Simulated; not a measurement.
# Sc6Sb2Pt, PBE: a self-consistent calculation at fixed positions

Program: an electronic-structure code (development build), plane waves with its own PAW datasets. The cell is a known structure type with other elements put in, then strained and with its atoms displaced. It was generated, and needn't be a real material.

## Input

Lengths are in Å, energies in eV and positions fractional. Keys for the starting density, mixing and convergence are left out.

```yaml
crystal:
  lattice:
    - [3.609258, 6.355831, 0.204916]
    - [-4.262704, 6.733099, 0.312062]
    - [-0.0556, 0.154884, 4.081532]
  atoms:
    - { symbol: Sc, position: [0.231701, 0.76726, 0.988274] }
    - { symbol: Sc, position: [0.774013, 0.008952, 0.007146] }
    - { symbol: Sc, position: [0.995988, 0.229271, 0.984288] }
    - { symbol: Sb, position: [0.342036, 0.337255, 0.996098] }
    - { symbol: Sb, position: [0.673769, 0.654147, 0.995184] }
    - { symbol: Sc, position: [0.597148, 0.399126, 0.502411] }
    - { symbol: Sc, position: [0.391762, 0.998322, 0.515565] }
    - { symbol: Sc, position: [0.000428, 0.600809, 0.49679] }
    - { symbol: Pt, position: [0.987606, 0.007755, 0.514198] }
kpoints:
  mp_grid: { grid: [3, 3, 5], shift: [0.5, 0.0, 0.5] }
magnetization:
  spin_polarized: false
scf:
  occupations: { method: fermi_dirac }
  lower_state_search: "off"
hamiltonian:
  pseudopotentials: { kind: paw }
  xc: pbe
basis:
  ecutwfc: 420
```

## Result

- Free energy: -38313.5363 eV per cell, -4257.0596 eV per atom (its zero depends on the PAW datasets)
- Energy extrapolated to zero smearing: -38313.3377 eV per cell
- Valence electrons: 114
- k-points at the start of the run: 23
- Spin: not polarised

Electrons near each atom are the smooth valence density's integral over a sphere (radii in Å: Sc 1.40, Sb 1.40, Pt 1.40). The spheres may overlap, only waves up to 11 Å⁻¹ are summed, and the values aren't ionic charges.

| Atom | Electrons |
|---|---|
| Sc 1 | 9.59 |
| Sc 2 | 9.76 |
| Sc 3 | 9.62 |
| Sb 4 | 13.26 |
| Sb 5 | 13.26 |
| Sc 6 | 9.47 |
| Sc 7 | 9.39 |
| Sc 8 | 9.41 |
| Pt 9 | 17.17 |

Long-wave Fourier components of the smooth valence density, as its integral over the cell times exp(-iG·r), in electrons:

| h k l | d, Å | Re | Im |
|---|---|---|---|
| 0 1 0 | 7.022 | 7.84 | -1.62 |
| 1 1 0 | 6.508 | 11.8 | 0.54 |
| 1 0 0 | 6.448 | 9.20 | 1.56 |
| 0 0 1 | 4.072 | 8.52 | 3.55 |
| 1 2 0 | 3.961 | 20.7 | -4.27 |
| 1 -1 0 | 3.921 | 19.0 | -2.94 |
| 2 1 0 | 3.650 | 17.9 | 3.53 |
| 0 1 1 | 3.618 | -9.87 | 1.27 |
| 1 1 1 | 3.575 | -6.17 | 1.07 |
| 0 2 0 | 3.511 | 8.69 | -2.61 |
| 1 0 1 | 3.474 | -8.11 | 0.85 |
| 0 1 -1 | 3.434 | -10.1 | -1.49 |
| 1 0 -1 | 3.413 | -10.0 | -0.69 |
| 1 1 -1 | 3.340 | -8.84 | -1.14 |

This state isn't known to be the ground state.
